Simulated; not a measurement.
# HgAs2O6F6NaTl2Rh, PBE: a self-consistent calculation at fixed positions

Program: an electronic-structure code (development build), plane waves with its own PAW datasets. The cell is a stack of two films. It was generated, and needn't be a real material.

## Input

Lengths are in Å, energies in eV and positions fractional. Keys for the starting density, mixing and convergence are left out.

```yaml
crystal:
  lattice:
    - [5.303247, -0.140763, -0.000989]
    - [-2.803528, 5.786756, 0.026122]
    - [-0.001491, 0.035795, 7.961963]
  atoms:
    - { symbol: Hg, position: [0.180476, 0.495151, 0.195668] }
    - { symbol: As, position: [0.443113, 0.066046, 0.254685] }
    - { symbol: As, position: [0.891356, 0.921012, 0.135681] }
    - { symbol: O, position: [0.473167, 0.332875, 0.305094] }
    - { symbol: O, position: [0.250269, 0.070794, 0.064691] }
    - { symbol: O, position: [0.795293, 0.160043, 0.158205] }
    - { symbol: O, position: [0.075638, 0.940088, 0.327033] }
    - { symbol: O, position: [0.867209, 0.662148, 0.07809] }
    - { symbol: O, position: [0.53513, 0.836248, 0.223871] }
    - { symbol: F, position: [0.899888, 0.361536, 0.78804] }
    - { symbol: F, position: [0.071009, 0.179643, 0.465267] }
    - { symbol: F, position: [0.616227, 0.724626, 0.475598] }
    - { symbol: F, position: [0.434678, 0.885219, 0.789856] }
    - { symbol: F, position: [0.084545, 0.718003, 0.470825] }
    - { symbol: F, position: [0.437785, 0.357749, 0.805479] }
    - { symbol: Na, position: [0.266495, 0.531339, 0.635214] }
    - { symbol: Tl, position: [0.589033, 0.191792, 0.498602] }
    - { symbol: Tl, position: [0.907641, 0.869147, 0.765543] }
    - { symbol: Rh, position: [0.597241, 0.198632, 0.927244] }
kpoints:
  mp_grid: { grid: [4, 3, 3], shift: [0.0, 0.5, 0.0] }
magnetization:
  spin_polarized: false
scf:
  occupations: { method: fermi_dirac }
  lower_state_search: "off"
hamiltonian:
  pseudopotentials: { kind: paw }
  xc: pbe
basis:
  ecutwfc: 420
```

## Result

- Free energy: -62536.1831 eV per cell, -3291.3781 eV per atom (its zero depends on the PAW datasets)
- Energy extrapolated to zero smearing: -62536.0578 eV per cell
- Valence electrons: 180
- k-points at the start of the run: 19
- Spin: not polarised

Electrons near each atom are the smooth valence density's integral over a sphere (radii in Å: Hg 1.40, As 1.40, O 0.95, F 0.96, Na 1.40, Tl 1.40, Rh 1.40). The spheres may overlap, only waves up to 11 Å⁻¹ are summed, and the values aren't ionic charges.

| Atom | Electrons |
|---|---|
| Hg 1 | 18.44 |
| As 2 | 16.91 |
| As 3 | 16.40 |
| O 4 | 5.82 |
| O 5 | 5.91 |
| O 6 | 5.83 |
| O 7 | 5.77 |
| O 8 | 5.71 |
| O 9 | 5.84 |
| F 10 | 6.77 |
| F 11 | 6.65 |
| F 12 | 6.65 |
| F 13 | 6.65 |
| F 14 | 6.62 |
| F 15 | 6.73 |
| Na 16 | 8.61 |
| Tl 17 | 11.60 |
| Tl 18 | 11.14 |
| Rh 19 | 16.84 |

Long-wave Fourier components of the smooth valence density, as its integral over the cell times exp(-iG·r), in electrons:

| h k l | d, Å | Re | Im |
|---|---|---|---|
| 0 0 1 | 7.962 | 8.10 | -27.1 |
| 0 1 0 | 5.710 | 20.9 | -12.9 |
| 1 -1 0 | 4.906 | -8.67 | -5.51 |
| 1 0 0 | 4.711 | -7.98 | -1.94 |
| 0 1 1 | 4.660 | 10.2 | -18.8 |
| 0 1 -1 | 4.621 | 6.43 | 5.00 |
| 1 -1 -1 | 4.184 | -6.43 | -4.89 |
| 1 -1 1 | 4.170 | 0.19 | -8.12 |
| 1 0 1 | 4.061 | -9.23 | 7.26 |
| 1 0 -1 | 4.048 | 13.3 | 15.6 |
| 0 0 2 | 3.981 | -23.0 | -5.73 |
| 0 1 2 | 3.279 | 16.6 | 2.72 |
| 0 1 -2 | 3.252 | -15.5 | -11.3 |
| 1 -2 0 | 3.172 | 18.8 | -43.4 |

This state isn't known to be the ground state.
